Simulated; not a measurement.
# NSr2I, r2SCAN: a self-consistent calculation at fixed positions

Program: an electronic-structure code (development build), plane waves with its own PAW datasets. The cell is a crystal's, with a point defect. It was generated, and needn't be a real material.

## Input

Lengths are in Å, energies in eV and positions fractional. Keys for the starting density, mixing and convergence are left out.

```yaml
crystal:
  lattice:
    - [2.020088, 3.529911, 0.005003]
    - [-2.031573, 3.536543, 0.012485]
    - [-2.04212, 1.200452, 7.898738]
  atoms:
    - { symbol: "N", position: [0.922113, 0.083769, 0.986106] }
    - { symbol: Sr, position: [0.256021, 0.448058, 0.846433] }
    - { symbol: Sr, position: [0.741872, 0.52503, 0.18196] }
    - { symbol: I, position: [0.430636, 0.094448, 0.481931] }
kpoints:
  mp_grid: { grid: [5, 5, 3], shift: [0.0, 0.0, 0.0] }
magnetization:
  spin_polarized: false
scf:
  occupations: { method: fermi_dirac }
  lower_state_search: "off"
hamiltonian:
  pseudopotentials: { kind: paw }
  xc: r2scan
basis:
  ecutwfc: 500
```

## Result

- Free energy: -15027.9680 eV per cell, -3756.9920 eV per atom (its zero depends on the PAW datasets)
- Energy extrapolated to zero smearing: -15027.9680 eV per cell
- Valence electrons: 42
- k-points at the start of the run: 38
- Spin: not polarised

Electrons near each atom are the smooth valence density's integral over a sphere (radii in Å: N 1.02, Sr 1.40, I 1.40). The spheres may overlap, only waves up to 11 Å⁻¹ are summed, and the values aren't ionic charges.

| Atom | Electrons |
|---|---|
| N 1 | 4.67 |
| Sr 2 | 8.12 |
| Sr 3 | 8.07 |
| I 4 | 15.19 |

Long-wave Fourier components of the smooth valence density, as its integral over the cell times exp(-iG·r), in electrons:

| h k l | d, Å | Re | Im |
|---|---|---|---|
| 0 0 1 | 7.892 | -2.06 | -2.09 |
| 0 0 2 | 3.946 | 10.3 | 4.71 |
| 1 1 0 | 3.492 | -9.33 | 1.45 |
| 0 1 1 | 3.484 | -9.37 | 3.54 |
| 1 0 0 | 3.472 | -7.19 | -2.88 |
| 1 1 1 | 3.390 | 5.06 | -0.30 |
| 0 1 0 | 3.369 | 2.43 | -9.09 |
| 1 0 -1 | 3.366 | 4.84 | 4.16 |
| 0 1 2 | 3.033 | 19.6 | -5.58 |
| 1 1 -1 | 3.027 | 20.5 | -1.92 |
| 1 0 1 | 3.018 | 19.6 | 6.68 |
| 1 1 2 | 2.838 | -12.7 | 0.31 |
| 1 0 -2 | 2.821 | -13.3 | -2.28 |
| 0 1 -1 | 2.817 | -10.4 | 3.33 |

This state isn't known to be the ground state.
